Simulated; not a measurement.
# Zn6Mo2Te8, LDA: a self-consistent calculation at fixed positions

Program: an electronic-structure code (development build), plane waves with its own PAW datasets. The cell is a known structure type with other elements put in, then strained and with its atoms displaced. It was generated, and needn't be a real material.

## Input

Lengths are in Å, energies in eV and positions fractional. Keys for the starting density, mixing and convergence are left out.

```yaml
crystal:
  lattice:
    - [8.338241, 0.021994, 0.000826]
    - [0.019052, 7.180039, 0.056874]
    - [0.00067, 0.05325, 6.749663]
  atoms:
    - { symbol: Zn, position: [0.254899, 0.84373, 0.676902] }
    - { symbol: Zn, position: [0.251762, 0.160037, 0.152235] }
    - { symbol: Zn, position: [0.740114, 0.851026, 0.662147] }
    - { symbol: Zn, position: [0.751901, 0.152147, 0.160524] }
    - { symbol: Zn, position: [0.986674, 0.304191, 0.662948] }
    - { symbol: Zn, position: [0.490539, 0.678508, 0.181903] }
    - { symbol: Mo, position: [0.00564, 0.67528, 0.165503] }
    - { symbol: Mo, position: [0.496618, 0.314999, 0.651814] }
    - { symbol: Te, position: [0.749987, 0.83568, 0.016144] }
    - { symbol: Te, position: [0.754675, 0.162134, 0.520825] }
    - { symbol: Te, position: [0.256152, 0.834285, 0.01989] }
    - { symbol: Te, position: [0.24167, 0.152171, 0.522318] }
    - { symbol: Te, position: [0.000535, 0.294231, 0.113484] }
    - { symbol: Te, position: [0.486174, 0.696695, 0.612907] }
    - { symbol: Te, position: [0.992355, 0.6821, 0.583423] }
    - { symbol: Te, position: [0.49793, 0.317458, 0.085266] }
kpoints:
  mp_grid: { grid: [2, 3, 3], shift: [0.0, 0.0, 0.0] }
magnetization:
  spin_polarized: false
scf:
  occupations: { method: fermi_dirac, width: 0.0742 }
  lower_state_search: "off"
hamiltonian:
  pseudopotentials: { kind: paw }
  xc: lda
basis:
  ecutwfc: 420
```

## Result

- Free energy: -83774.9434 eV per cell, -5235.9340 eV per atom (its zero depends on the PAW datasets)
- Energy extrapolated to zero smearing: -83774.8217 eV per cell
- Valence electrons: 228
- k-points at the start of the run: 10
- Spin: not polarised

Electrons near each atom are the smooth valence density's integral over a sphere (radii in Å: Zn 1.40, Mo 1.40, Te 1.40). The spheres may overlap, only waves up to 11 Å⁻¹ are summed, and the values aren't ionic charges.

| Atom | Electrons |
|---|---|
| Zn 1 | 12.03 |
| Zn 2 | 11.86 |
| Zn 3 | 11.84 |
| Zn 4 | 11.83 |
| Zn 5 | 11.34 |
| Zn 6 | 11.27 |
| Mo 7 | 12.59 |
| Mo 8 | 12.57 |
| Te 9 | 14.39 |
| Te 10 | 14.49 |
| Te 11 | 14.48 |
| Te 12 | 14.42 |
| Te 13 | 14.39 |
| Te 14 | 14.40 |
| Te 15 | 14.24 |
| Te 16 | 14.30 |

Long-wave Fourier components of the smooth valence density, as its integral over the cell times exp(-iG·r), in electrons:

| h k l | d, Å | Re | Im |
|---|---|---|---|
| 1 0 0 | 8.338 | -0.39 | -1.26 |
| 0 1 0 | 7.179 | 15.9 | -0.56 |
| 0 0 1 | 6.749 | -0.53 | 0.20 |
| 1 1 0 | 5.455 | 3.23 | -1.12 |
| 1 -1 0 | 5.426 | -1.45 | 2.52 |
| 1 0 1 | 5.246 | -1.85 | -6.95 |
| 1 0 -1 | 5.246 | -0.75 | 3.16 |
| 0 1 1 | 4.957 | -17.7 | 9.19 |
| 0 1 -1 | 4.879 | 17.9 | 3.80 |
| 1 1 1 | 4.268 | 2.15 | 1.74 |
| 1 -1 -1 | 4.254 | 1.82 | 0.04 |
| 1 1 -1 | 4.218 | -1.00 | 0.79 |
| 1 -1 1 | 4.205 | 2.31 | -1.10 |
| 2 0 0 | 4.169 | 0.37 | 6.12 |

This state isn't known to be the ground state.
